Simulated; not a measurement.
# Bi2RbC2O8, r2SCAN: a self-consistent calculation at fixed positions

Program: an electronic-structure code (development build), plane waves with its own PAW datasets. The cell is a known structure type with other elements put in, at an estimated volume. It was generated, and needn't be a real material.

## Input

Lengths are in Å, energies in eV and positions fractional. Keys for the starting density, mixing and convergence are left out.

```yaml
crystal:
  lattice:
    - [0.0, 3.927959, 0.0]
    - [3.926606, 0.0, 0.0]
    - [1.963303, 1.96398, -11.305554]
  atoms:
    - { symbol: Bi, position: [0.69085, 0.69085, 0.6183] }
    - { symbol: Bi, position: [0.30915, 0.30915, 0.3817] }
    - { symbol: Rb, position: [0.5, 0.5, 0.0] }
    - { symbol: C, position: [0.9107, 0.9107, 0.1786] }
    - { symbol: C, position: [0.0893, 0.0893, 0.8214] }
    - { symbol: O, position: [0.2558, 0.7558, 0.4884] }
    - { symbol: O, position: [0.7442, 0.2442, 0.5116] }
    - { symbol: O, position: [0.6449, 0.9379, 0.1242] }
    - { symbol: O, position: [0.2309, 0.9379, 0.1242] }
    - { symbol: O, position: [0.3551, 0.0621, 0.8758] }
    - { symbol: O, position: [0.7691, 0.0621, 0.8758] }
    - { symbol: O, position: [0.8498, 0.8498, 0.3004] }
    - { symbol: O, position: [0.1502, 0.1502, 0.6996] }
kpoints:
  mp_grid: { grid: [5, 5, 2], shift: [0.0, 0.0, 0.5] }
magnetization:
  spin_polarized: false
scf:
  occupations: { method: gaussian, width: 0.2758 }
  lower_state_search: "off"
hamiltonian:
  pseudopotentials: { kind: paw }
  xc: r2scan
basis:
  ecutwfc: 500
```

## Result

- Free energy: -33141.8217 eV per cell, -2549.3709 eV per atom (its zero depends on the PAW datasets)
- Energy extrapolated to zero smearing: -33141.7848 eV per cell
- Valence electrons: 95
- k-points at the start of the run: 25
- Spin: not polarised

Electrons near each atom are the smooth valence density's integral over a sphere (radii in Å: Bi 1.40, Rb 1.40, C 1.06, O 0.95). The spheres may overlap, only waves up to 11 Å⁻¹ are summed, and the values aren't ionic charges.

| Atom | Electrons |
|---|---|
| Bi 1 | 12.47 |
| Bi 2 | 12.47 |
| Rb 3 | 7.64 |
| C 4 | 5.52 |
| C 5 | 5.52 |
| O 6 | 5.64 |
| O 7 | 5.64 |
| O 8 | 5.98 |
| O 9 | 5.98 |
| O 10 | 5.98 |
| O 11 | 5.98 |
| O 12 | 5.82 |
| O 13 | 5.82 |

Long-wave Fourier components of the smooth valence density, as its integral over the cell times exp(-iG·r), in electrons:

| h k l | d, Å | Re | Im |
|---|---|---|---|
| 0 0 1 | 11.306 | -7.72 | 0.00 |
| 0 0 2 | 5.653 | 7.46 | 0.00 |
| 1 0 0 | 3.870 | -7.59 | 0.00 |
| 1 0 1 | 3.870 | -7.59 | 0.00 |
| 0 1 0 | 3.869 | 17.0 | 0.00 |
| 0 1 1 | 3.869 | 17.0 | 0.00 |
| 0 0 3 | 3.768 | -3.15 | 0.00 |
| 1 0 2 | 3.483 | 0.38 | 0.00 |
| 1 0 -1 | 3.483 | 0.38 | 0.00 |
| 0 1 2 | 3.482 | 7.71 | 0.00 |
| 0 1 -1 | 3.482 | 7.71 | 0.00 |
| 1 0 3 | 2.966 | -22.5 | 0.00 |
| 1 0 -2 | 2.966 | -22.5 | 0.00 |
| 0 1 3 | 2.965 | -27.5 | 0.00 |

This state isn't known to be the ground state.
